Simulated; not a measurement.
# YCsS2, a composed functional: a self-consistent calculation at fixed positions

Program: an electronic-structure code (development build), plane waves with its own PAW datasets. The cell is a known structure type with other elements put in, at an estimated volume. It was generated, and needn't be a real material.

## Input

Lengths are in Å, energies in eV and positions fractional. Keys for the starting density, mixing and convergence are left out.

```yaml
crystal:
  lattice:
    - [4.040343, 0.0, 0.0]
    - [-2.020172, 3.499047, 0.0]
    - [-2.020172, 1.166349, 7.601268]
  atoms:
    - { symbol: "Y", position: [0.5, 0.5, 0.5] }
    - { symbol: Cs, position: [0.0, 0.0, 0.0] }
    - { symbol: S, position: [0.2309, 0.7691, 0.6927] }
    - { symbol: S, position: [0.7691, 0.2309, 0.3073] }
kpoints:
  mp_grid: { grid: [5, 5, 3], shift: [0.0, 0.0, 0.5] }
magnetization:
  spin_polarized: false
scf:
  occupations: { method: cold, width: 0.0134 }
  lower_state_search: "off"
hamiltonian:
  pseudopotentials: { kind: paw }
  xc:
    exchange: { pbe: { weight: 1.0, kappa: 0.909, mu: 0.2637 } }
    correlation: pbesol
basis:
  ecutwfc: 420
```

## Result

- Free energy: -11446.3978 eV per cell, -2861.5995 eV per atom (its zero depends on the PAW datasets)
- Energy extrapolated to zero smearing: -11446.3978 eV per cell
- Valence electrons: 32
- k-points at the start of the run: 24
- Spin: not polarised

Electrons near each atom are the smooth valence density's integral over a sphere (radii in Å: Y 1.40, Cs 1.40, S 1.32). The spheres may overlap, only waves up to 11 Å⁻¹ are summed, and the values aren't ionic charges.

| Atom | Electrons |
|---|---|
| Y 1 | 8.83 |
| Cs 2 | 6.75 |
| S 3 | 5.45 |
| S 4 | 5.45 |

Long-wave Fourier components of the smooth valence density, as the integral over the cell of the density times exp(-iG·r), in electrons:

| h k l | d, Å | Re | Im |
|---|---|---|---|
| 0 0 1 | 7.601 | -5.91 | 0.00 |
| 0 0 2 | 3.801 | 5.29 | 0.00 |
| 1 0 0 | 3.459 | -1.32 | 0.00 |
| 1 -1 -1 | 3.459 | -1.32 | 0.00 |
| 0 1 0 | 3.459 | -1.32 | 0.00 |
| 1 0 -1 | 3.345 | 3.25 | 0.00 |
| 1 -1 0 | 3.345 | 3.25 | 0.00 |
| 0 1 1 | 3.345 | 3.25 | 0.00 |
| 0 1 -1 | 2.982 | 13.0 | 0.00 |
| 1 0 1 | 2.982 | 13.0 | 0.00 |
| 1 -1 -2 | 2.982 | 13.0 | 0.00 |
| 1 -1 1 | 2.776 | 0.38 | 0.00 |
| 0 1 2 | 2.776 | 0.38 | 0.00 |
| 1 0 -2 | 2.776 | 0.38 | 0.00 |

This state isn't known to be the ground state.
